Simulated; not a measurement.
# PdHgCl6Cs2, RPBE: a self-consistent calculation at fixed positions

Program: an electronic-structure code (development build), plane waves with its own PAW datasets. The cell is strained, with displaced atoms. It was generated, and needn't be a real material.

## Input

Lengths are in Å, energies in eV and positions fractional. Keys for the starting density, mixing and convergence are left out.

```yaml
crystal:
  lattice:
    - [-0.062255, 7.270429, -0.001075]
    - [7.40813, -0.062255, 0.007054]
    - [3.667777, 3.604873, -5.374395]
  atoms:
    - { symbol: Pd, position: [0.990437, 0.974332, 0.018144] }
    - { symbol: Hg, position: [0.508566, 0.474956, 0.037247] }
    - { symbol: Cl, position: [0.306187, 0.296429, 0.387129] }
    - { symbol: Cl, position: [0.710966, 0.68957, 0.618584] }
    - { symbol: Cs, position: [0.771015, 0.263413, 0.487154] }
    - { symbol: Cs, position: [0.223859, 0.758446, 0.504905] }
    - { symbol: Cl, position: [0.24933, 0.236661, 0.976147] }
    - { symbol: Cl, position: [0.226529, 0.754864, 0.03711] }
    - { symbol: Cl, position: [0.800104, 0.770168, 0.995742] }
    - { symbol: Cl, position: [0.768098, 0.248742, 0.948602] }
kpoints:
  mp_grid: { grid: [3, 3, 4], shift: [0.5, 0.5, 0.5] }
magnetization:
  spin_polarized: false
scf:
  occupations: { method: cold, width: 0.1481 }
  lower_state_search: "off"
hamiltonian:
  pseudopotentials: { kind: paw }
  xc: rpbe
basis:
  ecutwfc: 420
```

## Result

- Free energy: -38676.8080 eV per cell, -3867.6808 eV per atom (its zero depends on the PAW datasets)
- Energy extrapolated to zero smearing: -38676.8080 eV per cell
- Valence electrons: 98
- k-points at the start of the run: 18
- Spin: not polarised

Electrons near each atom are the smooth valence density's integral over a sphere (radii in Å: Pd 1.40, Hg 1.40, Cl 1.28, Cs 1.40). The spheres may overlap, only waves up to 11 Å⁻¹ are summed, and the values aren't ionic charges.

| Atom | Electrons |
|---|---|
| Pd 1 | 17.28 |
| Hg 2 | 19.32 |
| Cl 3 | 6.98 |
| Cl 4 | 6.34 |
| Cs 5 | 6.70 |
| Cs 6 | 6.71 |
| Cl 7 | 6.23 |
| Cl 8 | 6.23 |
| Cl 9 | 6.38 |
| Cl 10 | 6.23 |

Long-wave Fourier components of the smooth valence density, as its integral over the cell times exp(-iG·r), in electrons:

| h k l | d, Å | Re | Im |
|---|---|---|---|
| 0 1 0 | 6.106 | -4.15 | -0.38 |
| 0 1 1 | 6.095 | -1.02 | 2.17 |
| 1 0 1 | 6.024 | -6.09 | 4.03 |
| 1 0 0 | 6.022 | 0.38 | 1.82 |
| 0 0 1 | 5.377 | 33.4 | -4.28 |
| 1 -1 0 | 5.233 | 30.9 | -8.98 |
| 1 1 1 | 5.145 | 31.4 | 0.98 |
| 1 -1 1 | 3.753 | 28.1 | -8.46 |
| 1 -1 -1 | 3.747 | 29.8 | -0.27 |
| 1 1 0 | 3.720 | 28.8 | 5.65 |
| 1 1 2 | 3.715 | 28.8 | -4.17 |
| 0 2 1 | 3.704 | 27.4 | 2.99 |
| 2 0 1 | 3.635 | 26.4 | -4.21 |
| 0 1 -1 | 3.229 | 5.27 | -1.33 |

This state isn't known to be the ground state.
